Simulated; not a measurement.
# Hg2Tb2Cs2Se6, PBE: a self-consistent calculation at fixed positions

Program: an electronic-structure code (development build), plane waves with its own PAW datasets. The cell is a known structure type with other elements put in, at an estimated volume. It was generated, and needn't be a real material.

## Input

Lengths are in Å, energies in eV and positions fractional. Keys for the starting density, mixing and convergence are left out.

```yaml
crystal:
  lattice:
    - [4.308097, 0.0, 0.0]
    - [2.154049, -7.814868, 0.0]
    - [0.0, 0.0, -11.165048]
  atoms:
    - { symbol: Hg, position: [0.45597, 0.08806, 0.75] }
    - { symbol: Hg, position: [0.54403, 0.91194, 0.25] }
    - { symbol: Tb, position: [0.0, 0.0, 0.0] }
    - { symbol: Tb, position: [0.0, 0.0, 0.5] }
    - { symbol: Cs, position: [0.74318, 0.51364, 0.75] }
    - { symbol: Cs, position: [0.25682, 0.48636, 0.25] }
    - { symbol: Se, position: [0.37525, 0.2495, 0.95087] }
    - { symbol: Se, position: [0.62475, 0.7505, 0.45087] }
    - { symbol: Se, position: [0.62475, 0.7505, 0.04913] }
    - { symbol: Se, position: [0.37525, 0.2495, 0.54913] }
    - { symbol: Se, position: [0.0619, 0.8762, 0.75] }
    - { symbol: Se, position: [0.9381, 0.1238, 0.25] }
kpoints:
  mp_grid: { grid: [4, 3, 2], shift: [0.0, 0.5, 0.5] }
magnetization:
  spin_polarized: false
scf:
  occupations: { method: fermi_dirac }
  lower_state_search: "off"
hamiltonian:
  pseudopotentials: { kind: paw }
  xc: pbe
basis:
  ecutwfc: 420
```

## Result

- Free energy: -91674.3722 eV per cell, -7639.5310 eV per atom (its zero depends on the PAW datasets)
- Energy extrapolated to zero smearing: -91673.5263 eV per cell
- Valence electrons: 192
- k-points at the start of the run: 7
- Spin: not polarised

Electrons near each atom are the smooth valence density's integral over a sphere (radii in Å: Hg 1.40, Tb 1.40, Cs 1.40, Se 1.40). The spheres may overlap, only waves up to 11 Å⁻¹ are summed, and the values aren't ionic charges.

| Atom | Electrons |
|---|---|
| Hg 1 | 18.69 |
| Hg 2 | 18.69 |
| Tb 3 | 16.76 |
| Tb 4 | 16.76 |
| Cs 5 | 6.72 |
| Cs 6 | 6.72 |
| Se 7 | 15.03 |
| Se 8 | 15.03 |
| Se 9 | 15.03 |
| Se 10 | 15.03 |
| Se 11 | 15.05 |
| Se 12 | 15.05 |

Long-wave Fourier components of the smooth valence density, as its integral over the cell times exp(-iG·r), in electrons:

| h k l | d, Å | Re | Im |
|---|---|---|---|
| 0 1 0 | 7.815 | 72.8 | 0.00 |
| 0 1 1 | 6.402 | 14.8 | 0.00 |
| 0 1 -1 | 6.402 | -14.8 | 0.00 |
| 0 0 2 | 5.582 | 3.04 | 0.00 |
| 0 1 2 | 4.543 | -5.98 | 0.00 |
| 0 1 -2 | 4.543 | -5.98 | 0.00 |
| 1 0 0 | 4.153 | -14.4 | 0.00 |
| 1 1 0 | 4.153 | -14.4 | 0.00 |
| 0 2 0 | 3.907 | -0.40 | 0.00 |
| 1 0 1 | 3.893 | 19.5 | 0.00 |
| 1 0 -1 | 3.893 | -19.5 | 0.00 |
| 1 1 1 | 3.893 | -19.5 | 0.00 |
| 1 1 -1 | 3.893 | 19.5 | 0.00 |
| 0 2 1 | 3.688 | 2.67 | 0.00 |

This state isn't known to be the ground state.
